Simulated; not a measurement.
# La2F2Br2, PBE: a self-consistent calculation at fixed positions

Program: an electronic-structure code (development build), plane waves with its own PAW datasets. The cell is a known structure type with other elements put in, then strained and with its atoms displaced. It was generated, and needn't be a real material.

## Input

Lengths are in Å, energies in eV and positions fractional. Keys for the starting density, mixing and convergence are left out.

```yaml
crystal:
  lattice:
    - [4.36233, 0.046435, -0.111734]
    - [0.046435, 4.493161, -0.05844]
    - [-0.186711, -0.097655, 7.229049]
  atoms:
    - { symbol: La, position: [0.903826, 0.526428, 0.156822] }
    - { symbol: La, position: [0.504096, 0.977681, 0.850334] }
    - { symbol: F, position: [0.902316, 0.965091, 0.013676] }
    - { symbol: F, position: [0.525624, 0.549371, 0.988058] }
    - { symbol: Br, position: [0.017492, 0.487513, 0.61876] }
    - { symbol: Br, position: [0.465225, 0.045091, 0.410249] }
kpoints:
  mp_grid: { grid: [4, 4, 3], shift: [0.0, 0.0, 0.5] }
magnetization:
  spin_polarized: false
scf:
  occupations: { method: fermi_dirac }
  lower_state_search: "off"
hamiltonian:
  pseudopotentials: { kind: paw }
  xc: pbe
basis:
  ecutwfc: 420
```

## Result

- Free energy: -19689.5934 eV per cell, -3281.5989 eV per atom (its zero depends on the PAW datasets)
- Energy extrapolated to zero smearing: -19689.4738 eV per cell
- Valence electrons: 50
- k-points at the start of the run: 26
- Spin: not polarised

Electrons near each atom are the smooth valence density's integral over a sphere (radii in Å: La 1.40, F 0.96, Br 1.40). The spheres may overlap, only waves up to 11 Å⁻¹ are summed, and the values aren't ionic charges.

| Atom | Electrons |
|---|---|
| La 1 | 8.47 |
| La 2 | 8.46 |
| F 3 | 6.82 |
| F 4 | 6.85 |
| Br 5 | 6.07 |
| Br 6 | 6.07 |

Long-wave Fourier components of the smooth valence density, as the integral over the cell of the density times exp(-iG·r), in electrons:

| h k l | d, Å | Re | Im |
|---|---|---|---|
| 0 0 1 | 7.220 | 13.9 | 0.56 |
| 0 1 0 | 4.491 | 0.02 | 3.53 |
| 1 0 0 | 4.357 | -2.17 | 6.86 |
| 0 1 -1 | 3.858 | 0.34 | 1.89 |
| 1 0 -1 | 3.818 | -3.98 | 11.6 |
| 0 1 1 | 3.770 | -0.28 | 8.41 |
| 1 0 1 | 3.649 | 1.12 | 2.98 |
| 0 0 2 | 3.610 | 9.94 | -0.39 |
| 1 1 0 | 3.159 | -6.18 | -0.51 |
| 1 -1 0 | 3.097 | -2.41 | -0.23 |
| 1 1 -1 | 2.954 | 8.78 | 0.64 |
| 1 -1 -1 | 2.865 | 13.8 | 3.73 |
| 1 0 -2 | 2.852 | -4.34 | 15.5 |
| 0 1 -2 | 2.850 | 0.87 | -8.14 |

This state isn't known to be the ground state.
